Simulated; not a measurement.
# Si2Tm2Mo, PBE +U with spin-orbit coupling: a self-consistent calculation at fixed positions

Program: an electronic-structure code (development build), plane waves with its own PAW datasets. The cell is a known structure type with other elements put in, at an estimated volume. It was generated, and needn't be a real material.

## Input

Lengths are in Å, energies in eV and positions fractional. Keys for the starting density, mixing and convergence are left out.

```yaml
crystal:
  lattice:
    - [0.0, 4.30519058, 0.0]
    - [4.30519058, 0.0, 0.0]
    - [2.15259579, 2.15259579, -5.10728935]
  atoms:
    - { symbol: Si, position: [0.375, 0.375, 0.25] }
    - { symbol: Si, position: [0.625, 0.625, 0.75] }
    - { symbol: Tm, position: [0.75, 0.25, 0.5], spin: 2, spin_axis: [-0.58487, 0.45021, 0.67472] }
    - { symbol: Tm, position: [0.25, 0.75, 0.5], spin: 2, spin_axis: [-0.58487, 0.45021, 0.67472] }
    - { symbol: Mo, position: [0.0, 0.0, 0.0], spin: 2, spin_axis: [-0.58487, 0.45021, 0.67472] }
kpoints:
  mp_grid: { grid: [5, 5, 4], shift: [0.0, 0.0, 0.5] }
magnetization:
  noncollinear: true
  spin_orbit: true
scf:
  occupations: { method: methfessel_paxton, width: 0.0799 }
hamiltonian:
  pseudopotentials: { kind: paw_fr }
  xc: pbe
  hubbard:
    projectors: all-electron-ortho-atomic
    sites: [{ species: Tm, l: f, u_eff: 4.92 }]
basis:
  ecutwfc: 420
```

## Result

- Free energy: -32075.5036 eV per cell, -6415.1007 eV per atom (its zero depends on the PAW datasets)
- Energy extrapolated to zero smearing: -32075.5038 eV per cell
- Valence electrons: 68
- k-points at the start of the run: 50
- Spin: spinor wavefunctions
- Total spin moment of the cell: about (-3.0, 0.0, 2.3) μB

Electrons near each atom are the smooth valence density's integral over a sphere (radii in Å: Si 1.40, Tm 1.40, Mo 1.40). The spheres may overlap, only waves up to 11 Å⁻¹ are summed, and the values aren't ionic charges. The spin moments are the program's own, under a smooth weight round each atom that overlaps its neighbours', so an atom can show some of a neighbour's spin and they needn't add up to the total.

| Atom | Electrons | Spin moment (x, y, z), μB |
|---|---|---|
| Si 1 | 3.73 | 0.01, 0.00, 0.01 |
| Si 2 | 3.73 | 0.01, 0.00, 0.01 |
| Tm 3 | 21.34 | -1.01, -0.01, 1.04 |
| Tm 4 | 21.34 | -1.01, -0.01, 1.04 |
| Mo 5 | 12.16 | -0.68, -0.01, 0.09 |

Eigenvalues of the Hubbard occupation matrices (spin and orbital together):

- Tm 3 4f: 0.03 0.04 1.00 1.00 1.00 1.00 1.00 1.00 1.00 1.00 1.00 1.00 1.00 1.00
- Tm 4 4f: 0.03 0.04 1.00 1.00 1.00 1.00 1.00 1.00 1.00 1.00 1.00 1.00 1.00 1.00

Long-wave Fourier components of the smooth valence density, as its integral over the cell times exp(-iG·r), in electrons:

| h k l | d, Å | Re | Im |
|---|---|---|---|
| 0 0 1 | 5.107 | -28.3 | 0.00 |
| 0 1 1 | 3.967 | 6.96 | 0.00 |
| 1 0 1 | 3.967 | 6.96 | 0.00 |
| 0 1 0 | 3.967 | 6.96 | 0.00 |
| 1 0 0 | 3.967 | 6.96 | 0.00 |
| 1 -1 0 | 3.044 | -21.4 | 0.00 |
| 1 1 1 | 3.044 | -21.4 | 0.00 |
| 0 1 2 | 2.671 | 7.78 | 0.00 |
| 1 0 2 | 2.671 | 7.78 | 0.00 |
| 0 1 -1 | 2.671 | 7.79 | 0.00 |
| 1 0 -1 | 2.671 | 7.78 | 0.00 |
| 1 1 2 | 2.615 | 34.9 | 0.00 |
| 1 -1 1 | 2.615 | 34.9 | 0.00 |
| 1 -1 -1 | 2.615 | 34.9 | 0.00 |

This state isn't known to be the ground state. An open f shell has many self-consistent states, and a run often ends in a higher one.
